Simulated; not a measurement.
# PdRb2Br6, PBE: a self-consistent calculation at fixed positions

Program: an electronic-structure code (development build), plane waves with its own PAW datasets. The cell is strained, with displaced atoms. It was generated, and needn't be a real material.

## Input

Lengths are in Å, energies in eV and positions fractional. Keys for the starting density, mixing and convergence are left out.

```yaml
crystal:
  lattice:
    - [-0.090382, 5.016189, 5.162913]
    - [4.966834, -0.041832, 5.114363]
    - [4.974089, 4.974894, -0.049086]
  atoms:
    - { symbol: Pd, position: [0.013056, 0.985656, 0.978311] }
    - { symbol: Rb, position: [0.263593, 0.251331, 0.247301] }
    - { symbol: Rb, position: [0.742999, 0.751947, 0.768983] }
    - { symbol: Br, position: [0.747815, 0.260527, 0.257811] }
    - { symbol: Br, position: [0.267177, 0.738691, 0.235096] }
    - { symbol: Br, position: [0.241885, 0.757732, 0.747916] }
    - { symbol: Br, position: [0.736247, 0.27042, 0.755116] }
    - { symbol: Br, position: [0.232686, 0.262455, 0.737957] }
    - { symbol: Br, position: [0.76507, 0.743896, 0.259641] }
kpoints:
  mp_grid: { grid: [3, 3, 3], shift: [0.5, 0.0, 0.5] }
magnetization:
  spin_polarized: false
scf:
  occupations: { method: fermi_dirac }
  lower_state_search: "off"
hamiltonian:
  pseudopotentials: { kind: paw }
  xc: pbe
basis:
  ecutwfc: 420
```

## Result

- Free energy: -30214.6657 eV per cell, -3357.1851 eV per atom (its zero depends on the PAW datasets)
- Energy extrapolated to zero smearing: -30214.6364 eV per cell
- Valence electrons: 78
- k-points at the start of the run: 14
- Spin: not polarised

Electrons near each atom are the smooth valence density's integral over a sphere (radii in Å: Pd 1.40, Rb 1.40, Br 1.40). The spheres may overlap, only waves up to 11 Å⁻¹ are summed, and the values aren't ionic charges.

| Atom | Electrons |
|---|---|
| Pd 1 | 17.28 |
| Rb 2 | 7.46 |
| Rb 3 | 7.46 |
| Br 4 | 5.99 |
| Br 5 | 6.03 |
| Br 6 | 6.17 |
| Br 7 | 6.04 |
| Br 8 | 6.03 |
| Br 9 | 6.04 |

Long-wave Fourier components of the smooth valence density, as its integral over the cell times exp(-iG·r), in electrons:

| h k l | d, Å | Re | Im |
|---|---|---|---|
| 1 0 0 | 5.917 | 15.1 | -1.20 |
| 0 0 1 | 5.851 | 16.2 | 2.05 |
| 0 1 0 | 5.843 | 13.9 | 1.40 |
| 1 1 1 | 5.777 | 16.8 | 2.21 |
| 1 1 0 | 5.162 | 12.3 | 0.00 |
| 1 0 1 | 5.016 | 12.0 | 1.84 |
| 0 1 1 | 5.014 | 11.7 | 4.87 |
| 1 0 -1 | 3.632 | 15.0 | -3.23 |
| 0 1 -1 | 3.598 | 15.5 | 0.19 |
| 2 1 1 | 3.597 | 15.5 | -0.18 |
| 1 -1 0 | 3.576 | 15.2 | -2.97 |
| 1 2 1 | 3.563 | 14.9 | 2.77 |
| 1 1 2 | 3.517 | 14.7 | 2.56 |
| 2 1 0 | 3.118 | 11.8 | -0.91 |

This state isn't known to be the ground state.
